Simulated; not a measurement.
# SeNa2, r2SCAN: a self-consistent calculation at fixed positions

Program: an electronic-structure code (development build), plane waves with its own PAW datasets. The cell is strained, with displaced atoms. It was generated, and needn't be a real material.

## Input

Lengths are in Å, energies in eV and positions fractional. Keys for the starting density, mixing and convergence are left out.

```yaml
crystal:
  lattice:
    - [0.026958, 3.431097, 3.473549]
    - [3.500713, 0.013947, 3.48656]
    - [3.460402, 3.403797, 0.054258]
  atoms:
    - { symbol: Se, position: [0.983749, 0.063985, 0.965631] }
    - { symbol: Na, position: [0.280629, 0.239103, 0.243065] }
    - { symbol: Na, position: [0.715361, 0.786212, 0.684056] }
kpoints:
  mp_grid: { grid: [5, 5, 5], shift: [0.0, 0.0, 0.0] }
magnetization:
  spin_polarized: false
scf:
  occupations: { method: fermi_dirac }
  lower_state_search: "off"
hamiltonian:
  pseudopotentials: { kind: paw }
  xc: r2scan
basis:
  ecutwfc: 500
```

## Result

- Free energy: -8458.9763 eV per cell, -2819.6588 eV per atom (its zero depends on the PAW datasets)
- Energy extrapolated to zero smearing: -8458.9763 eV per cell
- Valence electrons: 34
- k-points at the start of the run: 63
- Spin: not polarised

Electrons near each atom are the smooth valence density's integral over a sphere (radii in Å: Se 1.40, Na 1.40). The spheres may overlap, only waves up to 11 Å⁻¹ are summed, and the values aren't ionic charges.

| Atom | Electrons |
|---|---|
| Se 1 | 15.08 |
| Na 2 | 8.26 |
| Na 3 | 8.26 |

Long-wave Fourier components of the smooth valence density, as the integral over the cell of the density times exp(-iG·r), in electrons:

| h k l | d, Å | Re | Im |
|---|---|---|---|
| 1 1 1 | 4.012 | 16.4 | -0.53 |
| 0 1 0 | 3.990 | 14.0 | -5.23 |
| 1 0 0 | 3.971 | 9.84 | 1.28 |
| 0 0 1 | 3.929 | 9.90 | 2.13 |
| 0 1 1 | 3.467 | -2.09 | -4.30 |
| 1 1 0 | 3.452 | -2.54 | -2.59 |
| 1 0 1 | 3.410 | -1.26 | 0.62 |
| 1 2 1 | 2.470 | 20.4 | -3.37 |
| 2 1 1 | 2.441 | 20.0 | 2.08 |
| 1 -1 0 | 2.436 | 19.4 | 5.51 |
| 1 1 2 | 2.426 | 19.3 | 5.41 |
| 1 0 -1 | 2.423 | 20.9 | -3.63 |
| 0 1 -1 | 2.412 | 18.3 | -8.76 |
| 0 2 1 | 2.098 | 5.47 | -4.57 |

This state isn't known to be the ground state.
